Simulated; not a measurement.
# Si3ZrCa4N6, revPBE: a self-consistent calculation at fixed positions

Program: an electronic-structure code (development build), plane waves with its own PAW datasets. The cell is a known structure type with other elements put in, at an estimated volume. It was generated, and needn't be a real material.

## Input

Lengths are in Å, energies in eV and positions fractional. Keys for the starting density, mixing and convergence are left out.

```yaml
crystal:
  lattice:
    - [-3.774009, 3.774009, 3.774009]
    - [3.774009, -3.774009, 3.774009]
    - [3.774009, 3.774009, -3.774009]
  atoms:
    - { symbol: Si, position: [0.0, 0.5, 0.5] }
    - { symbol: Si, position: [0.5, 0.0, 0.5] }
    - { symbol: Si, position: [0.5, 0.5, 0.0] }
    - { symbol: Zr, position: [0.0, 0.0, 0.0] }
    - { symbol: Ca, position: [0.5, 0.5, 0.5] }
    - { symbol: Ca, position: [0.5, 0.0, 0.0] }
    - { symbol: Ca, position: [0.0, 0.0, 0.5] }
    - { symbol: Ca, position: [0.0, 0.5, 0.0] }
    - { symbol: "N", position: [0.0, 0.313, 0.313] }
    - { symbol: "N", position: [0.313, 0.0, 0.313] }
    - { symbol: "N", position: [0.0, 0.687, 0.687] }
    - { symbol: "N", position: [0.687, 0.0, 0.687] }
    - { symbol: "N", position: [0.313, 0.313, 0.0] }
    - { symbol: "N", position: [0.687, 0.687, 0.0] }
kpoints:
  mp_grid: { grid: [4, 4, 4], shift: [0.5, 0.5, 0.5] }
magnetization:
  spin_polarized: false
scf:
  occupations: { method: fermi_dirac }
  lower_state_search: "off"
hamiltonian:
  pseudopotentials: { kind: paw }
  xc: revpbe
basis:
  ecutwfc: 420
```

## Result

- Free energy: -15692.4207 eV per cell, -1120.8872 eV per atom (its zero depends on the PAW datasets)
- Energy extrapolated to zero smearing: -15692.3409 eV per cell
- Valence electrons: 94
- k-points at the start of the run: 6
- Spin: not polarised

Electrons near each atom are the smooth valence density's integral over a sphere (radii in Å: Si 1.40, Zr 1.40, Ca 1.40, N 1.02). The spheres may overlap, only waves up to 11 Å⁻¹ are summed, and the values aren't ionic charges.

| Atom | Electrons |
|---|---|
| Si 1 | 6.74 |
| Si 2 | 6.74 |
| Si 3 | 6.74 |
| Zr 4 | 10.10 |
| Ca 5 | 8.46 |
| Ca 6 | 8.46 |
| Ca 7 | 8.46 |
| Ca 8 | 8.46 |
| N 9 | 5.22 |
| N 10 | 5.22 |
| N 11 | 5.22 |
| N 12 | 5.22 |
| N 13 | 5.22 |
| N 14 | 5.22 |

Long-wave Fourier components of the smooth valence density, as its integral over the cell times exp(-iG·r), in electrons:

| h k l | d, Å | Re | Im |
|---|---|---|---|
| 1 0 0 | 5.337 | 8.68 | 0.00 |
| 0 0 1 | 5.337 | 8.68 | 0.00 |
| 0 1 0 | 5.337 | 8.68 | 0.00 |
| 0 1 -1 | 5.337 | 8.68 | 0.00 |
| 1 0 -1 | 5.337 | 8.68 | 0.00 |
| 1 -1 0 | 5.337 | 8.68 | 0.00 |
| 1 1 -1 | 3.774 | -3.34 | 0.00 |
| 1 -1 1 | 3.774 | -3.34 | 0.00 |
| 1 -1 -1 | 3.774 | -3.34 | 0.00 |
| 0 1 1 | 3.082 | -5.66 | 0.00 |
| 0 1 -2 | 3.082 | -5.66 | 0.00 |
| 0 2 -1 | 3.082 | -5.66 | 0.00 |
| 1 0 1 | 3.082 | -5.66 | 0.00 |
| 1 1 0 | 3.082 | -5.66 | 0.00 |

This state isn't known to be the ground state.
